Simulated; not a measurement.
# AgIr3, a composed functional: a self-consistent calculation at fixed positions

Program: an electronic-structure code (development build), plane waves with its own PAW datasets. The cell is a known structure type with other elements put in, then strained and with its atoms displaced. It was generated, and needn't be a real material.

## Input

Lengths are in Å, energies in eV and positions fractional. Keys for the starting density, mixing and convergence are left out.

```yaml
crystal:
  lattice:
    - [3.743383, -0.019292, 0.021245]
    - [-0.019292, 3.662551, -0.003282]
    - [0.021245, -0.003282, 3.717582]
  atoms:
    - { symbol: Ag, position: [0.017688, 0.020006, 0.949354] }
    - { symbol: Ir, position: [0.003607, 0.483145, 0.528701] }
    - { symbol: Ir, position: [0.498446, 0.053048, 0.478156] }
    - { symbol: Ir, position: [0.494433, 0.558329, 0.993722] }
kpoints:
  mp_grid: { grid: [3, 3, 3], shift: [0, 0, 0] }
magnetization:
  spin_polarized: false
scf:
  occupations: { method: fermi_dirac }
hamiltonian:
  pseudopotentials: { kind: paw }
  xc: { preset: r2scan0, exx: 0.284 }
basis:
  ecutwfc: 500
```

## Result

The hybrid ran on the mesh above. Its free energy and density were then corrected to a 5×5×5 mesh, by adding the change that an r2SCAN run showed between the two meshes.

- Free energy: -43431.3408 eV per cell, -10857.8352 eV per atom (its zero depends on the PAW datasets)
- Valence electrons: 70
- k-points at the start of the run: 14
- Spin: not polarised

Electrons near each atom are the smooth valence density's integral over a sphere (radii in Å: Ag 1.40, Ir 1.40). The spheres may overlap, only waves up to 11 Å⁻¹ are summed, and the values aren't ionic charges.

| Atom | Electrons |
|---|---|
| Ag 1 | 19.17 |
| Ir 2 | 16.72 |
| Ir 3 | 16.65 |
| Ir 4 | 16.59 |

Long-wave Fourier components of the smooth valence density, as its integral over the cell times exp(-iG·r), in electrons:

| h k l | d, Å | Re | Im |
|---|---|---|---|
| 1 0 0 | 3.743 | 2.45 | -2.41 |
| 0 0 1 | 3.717 | 2.13 | 5.48 |
| 0 1 0 | 3.662 | 2.62 | -2.68 |
| 1 0 1 | 2.653 | 2.59 | 4.75 |
| 1 -1 0 | 2.631 | 2.62 | 1.74 |
| 1 0 -1 | 2.623 | 1.73 | -7.12 |
| 0 1 -1 | 2.611 | 2.89 | 4.87 |
| 0 1 1 | 2.607 | 3.10 | 5.94 |
| 1 1 0 | 2.604 | 2.43 | -3.41 |
| 1 -1 1 | 2.157 | 26.5 | 6.80 |
| 1 1 1 | 2.140 | 27.8 | -2.89 |
| 1 -1 -1 | 2.139 | 27.3 | 1.17 |
| 1 1 -1 | 2.126 | 25.4 | -8.23 |
| 2 0 0 | 1.871 | 22.3 | -1.46 |

This state isn't known to be the ground state.
